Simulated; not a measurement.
# Pd3LuB, a composed functional: a self-consistent calculation at fixed positions

Program: an electronic-structure code (development build), plane waves with its own PAW datasets. The cell matches entry 1511229 of the Crystallography Open Database, at 1.033 times its volume per atom.

## Input

Lengths are in Å, energies in eV and positions fractional. Keys for the starting density, mixing and convergence are left out.

```yaml
crystal:
  lattice:
    - [4.134605, 0.0, 0.0]
    - [0.0, 4.134605, 0.0]
    - [0.0, 0.0, 4.134605]
  atoms:
    - { symbol: Pd, position: [0.0, 0.5, 0.5] }
    - { symbol: Pd, position: [0.5, 0.0, 0.5] }
    - { symbol: Pd, position: [0.5, 0.5, 0.0] }
    - { symbol: Lu, position: [0.0, 0.0, 0.0] }
    - { symbol: B, position: [0.5, 0.5, 0.5] }
kpoints:
  mp_grid: { grid: [3, 3, 3], shift: [0, 0, 0] }
magnetization:
  spin_polarized: false
scf:
  occupations: { method: fermi_dirac }
hamiltonian:
  pseudopotentials: { kind: paw }
  xc:
    exchange: hjs_pbesol
    correlation: pbesol
    exx: { coeff: 0.2, omega: 0.253 }
basis:
  ecutwfc: 420
```

## Result

The hybrid ran on the mesh above. Its free energy and density were then corrected to a 4×4×4 mesh, by adding the change that a PBEsol run showed between the two meshes.

- Free energy: -35562.3856 eV per cell, -7112.4771 eV per atom (its zero depends on the PAW datasets)
- Valence electrons: 82
- k-points at the start of the run: 4
- Spin: not polarised

Electrons near each atom are the smooth valence density's integral over a sphere (radii in Å: Pd 1.40, Lu 1.40, B 1.15). The spheres may overlap, only waves up to 11 Å⁻¹ are summed, and the values aren't ionic charges.

| Atom | Electrons |
|---|---|
| Pd 1 | 17.73 |
| Pd 2 | 17.73 |
| Pd 3 | 17.73 |
| Lu 4 | 22.87 |
| B 5 | 3.43 |

Long-wave Fourier components of the smooth valence density, as its integral over the cell times exp(-iG·r), in electrons:

| h k l | d, Å | Re | Im |
|---|---|---|---|
| 0 0 1 | 4.135 | 3.84 | 0.00 |
| 0 1 0 | 4.135 | 3.84 | 0.00 |
| 1 0 0 | 4.135 | 3.84 | 0.00 |
| 0 1 1 | 2.924 | 6.71 | 0.00 |
| 0 1 -1 | 2.924 | 6.71 | 0.00 |
| 1 0 1 | 2.924 | 6.71 | 0.00 |
| 1 0 -1 | 2.924 | 6.71 | 0.00 |
| 1 1 0 | 2.924 | 6.71 | 0.00 |
| 1 -1 0 | 2.924 | 6.71 | 0.00 |
| 1 1 1 | 2.387 | 41.8 | 0.00 |
| 1 1 -1 | 2.387 | 41.8 | 0.00 |
| 1 -1 1 | 2.387 | 41.8 | 0.00 |
| 1 -1 -1 | 2.387 | 41.8 | 0.00 |
| 0 0 2 | 2.067 | 36.7 | 0.00 |

This state isn't known to be the ground state.
